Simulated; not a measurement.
# Se2MoCu, a composed functional: a self-consistent calculation at fixed positions

Program: an electronic-structure code (development build), plane waves with its own PAW datasets. The cell is a known structure type with other elements put in, at an estimated volume. It was generated, and needn't be a real material.

## Input

Lengths are in Å, energies in eV and positions fractional. Keys for the starting density, mixing and convergence are left out.

```yaml
crystal:
  lattice:
    - [3.74928962, 0.0, 0.0]
    - [-1.87464481, 3.24698061, 0.0]
    - [-1.87464481, 1.08232653, 6.58539872]
  atoms:
    - { symbol: Se, position: [0.261, 0.739, 0.783] }
    - { symbol: Mo, position: [0.0, 0.0, 0.0] }
    - { symbol: Cu, position: [0.144, 0.856, 0.432] }
    - { symbol: Se, position: [0.739, 0.261, 0.217] }
kpoints:
  mp_grid: { grid: [3, 3, 2], shift: [0, 0, 0] }
magnetization:
  spin_polarized: false
scf:
  occupations: { method: fermi_dirac }
hamiltonian:
  pseudopotentials: { kind: paw }
  xc:
    exchange: pbe
    correlation: pbe
    exx: { coeff: 0.258, omega: 0.316 }
basis:
  ecutwfc: 420
```

## Result

The hybrid ran on the mesh above. Its free energy and density were then corrected to a 6×6×3 mesh, by adding the change that a PBE run showed between the two meshes.

- Free energy: -22523.6641 eV per cell, -5630.9160 eV per atom (its zero depends on the PAW datasets)
- Valence electrons: 65
- k-points at the start of the run: 8
- Spin: not polarised

Electrons near each atom are the smooth valence density's integral over a sphere (radii in Å: Se 1.40, Mo 1.40, Cu 1.40). The spheres may overlap, only waves up to 11 Å⁻¹ are summed, and the values aren't ionic charges.

| Atom | Electrons |
|---|---|
| Se 1 | 15.21 |
| Mo 2 | 12.57 |
| Cu 3 | 18.52 |
| Se 4 | 15.27 |

Long-wave Fourier components of the smooth valence density, as its integral over the cell times exp(-iG·r), in electrons:

| h k l | d, Å | Re | Im |
|---|---|---|---|
| 0 0 1 | 6.585 | 1.91 | -7.35 |
| 0 0 2 | 3.293 | -2.76 | 11.4 |
| 0 1 0 | 3.204 | 15.9 | 11.8 |
| 1 0 0 | 3.204 | 15.9 | -11.8 |
| 1 -1 -1 | 3.204 | 15.9 | 11.8 |
| 0 1 1 | 3.085 | -17.5 | -14.4 |
| 1 0 -1 | 3.085 | -17.5 | 14.4 |
| 1 -1 0 | 3.085 | -17.5 | -14.4 |
| 0 1 -1 | 2.713 | 13.9 | -6.39 |
| 1 0 1 | 2.713 | 13.9 | 6.39 |
| 1 -1 -2 | 2.713 | 13.9 | -6.39 |
| 0 1 2 | 2.509 | -2.78 | 13.1 |
| 1 0 -2 | 2.509 | -2.78 | -13.1 |
| 1 -1 1 | 2.509 | -2.79 | 13.1 |

This state isn't known to be the ground state.
